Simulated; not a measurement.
# Pb2Li7, r2SCAN: a self-consistent calculation at fixed positions

Program: an electronic-structure code (development build), plane waves with its own PAW datasets. The cell is strained, with displaced atoms. It was generated, and needn't be a real material.

## Input

Lengths are in Å, energies in eV and positions fractional. Keys for the starting density, mixing and convergence are left out.

```yaml
crystal:
  lattice:
    - [4.908247, 0.04554, 0.006963]
    - [-2.414685, 4.176356, -0.02395]
    - [0.012588, -0.042728, 8.689688]
  atoms:
    - { symbol: Pb, position: [0.359595, 0.693207, 0.254103] }
    - { symbol: Pb, position: [0.64279, 0.31599, 0.762138] }
    - { symbol: Li, position: [0.305138, 0.67279, 0.930144] }
    - { symbol: Li, position: [0.651231, 0.323809, 0.079642] }
    - { symbol: Li, position: [0.320234, 0.671683, 0.609394] }
    - { symbol: Li, position: [0.69192, 0.364638, 0.426183] }
    - { symbol: Li, position: [0.966206, 0.967233, 0.335884] }
    - { symbol: Li, position: [0.985212, 0.986482, 0.669596] }
    - { symbol: Li, position: [0.019688, 0.046875, 0.987433] }
kpoints:
  mp_grid: { grid: [4, 4, 2], shift: [0.0, 0.5, 0.0] }
magnetization:
  spin_polarized: false
scf:
  occupations: { method: cold, width: 0.0167 }
  lower_state_search: "off"
hamiltonian:
  pseudopotentials: { kind: paw }
  xc: r2scan
basis:
  ecutwfc: 500
```

## Result

- Free energy: -25280.5869 eV per cell, -2808.9541 eV per atom (its zero depends on the PAW datasets)
- Energy extrapolated to zero smearing: -25280.5869 eV per cell
- Valence electrons: 49
- k-points at the start of the run: 16
- Spin: not polarised

Electrons near each atom are the smooth valence density's integral over a sphere (radii in Å: Pb 1.40, Li 1.40). The spheres may overlap, only waves up to 11 Å⁻¹ are summed, and the values aren't ionic charges.

| Atom | Electrons |
|---|---|
| Pb 1 | 12.11 |
| Pb 2 | 12.13 |
| Li 3 | 2.60 |
| Li 4 | 2.60 |
| Li 5 | 2.54 |
| Li 6 | 2.54 |
| Li 7 | 2.61 |
| Li 8 | 2.59 |
| Li 9 | 2.45 |

Long-wave Fourier components of the smooth valence density, as its integral over the cell times exp(-iG·r), in electrons:

| h k l | d, Å | Re | Im |
|---|---|---|---|
| 0 0 1 | 8.689 | 0.97 | 0.59 |
| 0 0 2 | 4.345 | -16.1 | 1.96 |
| 1 0 0 | 4.272 | -10.1 | 0.30 |
| 1 -1 0 | 4.203 | -8.07 | -0.33 |
| 0 1 0 | 4.198 | -5.66 | 0.48 |
| 1 0 -1 | 3.837 | 9.98 | -0.80 |
| 1 0 1 | 3.830 | -11.2 | -0.01 |
| 0 1 -1 | 3.795 | -13.9 | -1.53 |
| 1 -1 1 | 3.795 | 12.3 | -0.30 |
| 1 -1 -1 | 3.772 | -13.3 | -0.43 |
| 0 1 1 | 3.766 | 13.8 | -1.99 |
| 1 0 -2 | 3.050 | 9.02 | -0.14 |
| 1 0 2 | 3.042 | 6.66 | -0.09 |
| 0 1 -2 | 3.034 | 2.97 | -1.03 |

This state isn't known to be the ground state.
